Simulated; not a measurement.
# W4Zr2, a composed functional: a self-consistent calculation at fixed positions

Program: an electronic-structure code (development build), plane waves with its own PAW datasets. The cell is strained, with displaced atoms. It was generated, and needn't be a real material.

## Input

Lengths are in Å, energies in eV and positions fractional. Keys for the starting density, mixing and convergence are left out.

```yaml
crystal:
  lattice:
    - [-0.057882, 3.932052, 3.76117]
    - [3.754182, -0.037503, 3.740791]
    - [3.75687, 3.914361, -0.040191]
  atoms:
    - { symbol: W, position: [0.615582, 0.622684, 0.639428] }
    - { symbol: W, position: [0.135693, 0.596904, 0.629255] }
    - { symbol: W, position: [0.615585, 0.60739, 0.1468] }
    - { symbol: W, position: [0.648417, 0.118856, 0.623413] }
    - { symbol: Zr, position: [0.018736, 0.006435, 0.975178] }
    - { symbol: Zr, position: [0.263063, 0.240221, 0.270977] }
kpoints:
  mp_grid: { grid: [4, 4, 4], shift: [0.5, 0.0, 0.5] }
magnetization:
  spin_polarized: false
scf:
  occupations: { method: fermi_dirac }
  lower_state_search: "off"
hamiltonian:
  pseudopotentials: { kind: paw }
  xc: { exchange: slater, correlation: vwn5 }
basis:
  ecutwfc: 420
```

## Result

- Free energy: -48678.7449 eV per cell, -8113.1241 eV per atom (its zero depends on the PAW datasets)
- Energy extrapolated to zero smearing: -48678.6919 eV per cell
- Valence electrons: 80
- k-points at the start of the run: 32
- Spin: not polarised

Electrons near each atom are the smooth valence density's integral over a sphere (radii in Å: W 1.40, Zr 1.40). The spheres may overlap, only waves up to 11 Å⁻¹ are summed, and the values aren't ionic charges.

| Atom | Electrons |
|---|---|
| W 1 | 12.68 |
| W 2 | 12.66 |
| W 3 | 12.65 |
| W 4 | 12.65 |
| Zr 5 | 10.00 |
| Zr 6 | 10.02 |

Long-wave Fourier components of the smooth valence density, as its integral over the cell times exp(-iG·r), in electrons:

| h k l | d, Å | Re | Im |
|---|---|---|---|
| 1 0 0 | 4.460 | -7.05 | 4.74 |
| 0 0 1 | 4.434 | -7.55 | 7.29 |
| 0 1 0 | 4.426 | -7.32 | 3.68 |
| 1 1 1 | 4.370 | -4.44 | -6.33 |
| 1 0 1 | 3.942 | 0.20 | 1.97 |
| 0 1 1 | 3.784 | 0.44 | 1.50 |
| 1 1 0 | 3.771 | 2.15 | -0.97 |
| 1 -1 0 | 2.749 | 10.8 | 1.59 |
| 0 1 -1 | 2.732 | 10.3 | 0.18 |
| 2 1 1 | 2.717 | 10.0 | -3.16 |
| 1 1 2 | 2.710 | 10.2 | 0.52 |
| 1 0 -1 | 2.693 | 10.0 | -2.17 |
| 1 2 1 | 2.650 | 9.72 | 2.22 |
| 2 0 1 | 2.368 | 14.2 | 9.51 |

This state isn't known to be the ground state.
